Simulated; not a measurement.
# Hf6Pt2, BLYP: a self-consistent calculation at fixed positions

Program: an electronic-structure code (development build), plane waves with its own PAW datasets. The cell is a known structure type with other elements put in, then strained and with its atoms displaced. It was generated, and needn't be a real material.

## Input

Lengths are in Å, energies in eV and positions fractional. Keys for the starting density, mixing and convergence are left out.

```yaml
crystal:
  lattice:
    - [5.528767, -0.034201, -0.032523]
    - [-0.034201, 5.613913, -0.133437]
    - [-0.032523, -0.133437, 5.572984]
  atoms:
    - { symbol: Hf, position: [0.263097, 0.988811, 0.480021] }
    - { symbol: Hf, position: [0.489151, 0.766128, 0.010305] }
    - { symbol: Hf, position: [0.739864, 0.968302, 0.476242] }
    - { symbol: Hf, position: [0.49973, 0.250007, 0.981186] }
    - { symbol: Hf, position: [0.992592, 0.459041, 0.740308] }
    - { symbol: Hf, position: [0.009525, 0.511836, 0.266272] }
    - { symbol: Pt, position: [0.978379, 0.009793, 0.98128] }
    - { symbol: Pt, position: [0.474744, 0.48155, 0.505451] }
kpoints:
  mp_grid: { grid: [3, 3, 3], shift: [0.0, 0.5, 0.5] }
magnetization:
  spin_polarized: false
scf:
  occupations: { method: fermi_dirac }
  lower_state_search: "off"
hamiltonian:
  pseudopotentials: { kind: paw }
  xc: blyp
basis:
  ecutwfc: 420
```

## Result

- Free energy: -119571.8676 eV per cell, -14946.4834 eV per atom (its zero depends on the PAW datasets)
- Energy extrapolated to zero smearing: -119571.7116 eV per cell
- Valence electrons: 192
- k-points at the start of the run: 14
- Spin: not polarised

Electrons near each atom are the smooth valence density's integral over a sphere (radii in Å: Hf 1.40, Pt 1.40). The spheres may overlap, only waves up to 11 Å⁻¹ are summed, and the values aren't ionic charges.

| Atom | Electrons |
|---|---|
| Hf 1 | 24.06 |
| Hf 2 | 24.01 |
| Hf 3 | 24.05 |
| Hf 4 | 24.00 |
| Hf 5 | 24.01 |
| Hf 6 | 24.02 |
| Pt 7 | 16.91 |
| Pt 8 | 16.94 |

Long-wave Fourier components of the smooth valence density, as its integral over the cell times exp(-iG·r), in electrons:

| h k l | d, Å | Re | Im |
|---|---|---|---|
| 0 1 0 | 5.609 | 2.72 | -0.84 |
| 0 0 1 | 5.568 | -3.59 | -2.62 |
| 1 0 0 | 5.528 | -3.29 | -2.21 |
| 0 1 -1 | 4.049 | -19.3 | -0.53 |
| 1 -1 0 | 3.962 | -17.4 | 6.93 |
| 1 0 -1 | 3.947 | -12.4 | 2.09 |
| 1 1 0 | 3.912 | -19.4 | 0.58 |
| 1 0 1 | 3.899 | -16.2 | 3.10 |
| 0 1 1 | 3.860 | 3.30 | -8.38 |
| 1 -1 1 | 3.267 | -0.68 | 3.75 |
| 1 1 -1 | 3.266 | 2.86 | -4.81 |
| 1 -1 -1 | 3.191 | 0.55 | -0.85 |
| 1 1 1 | 3.140 | 12.0 | 1.50 |
| 0 2 0 | 2.804 | 50.1 | 18.9 |

This state isn't known to be the ground state.
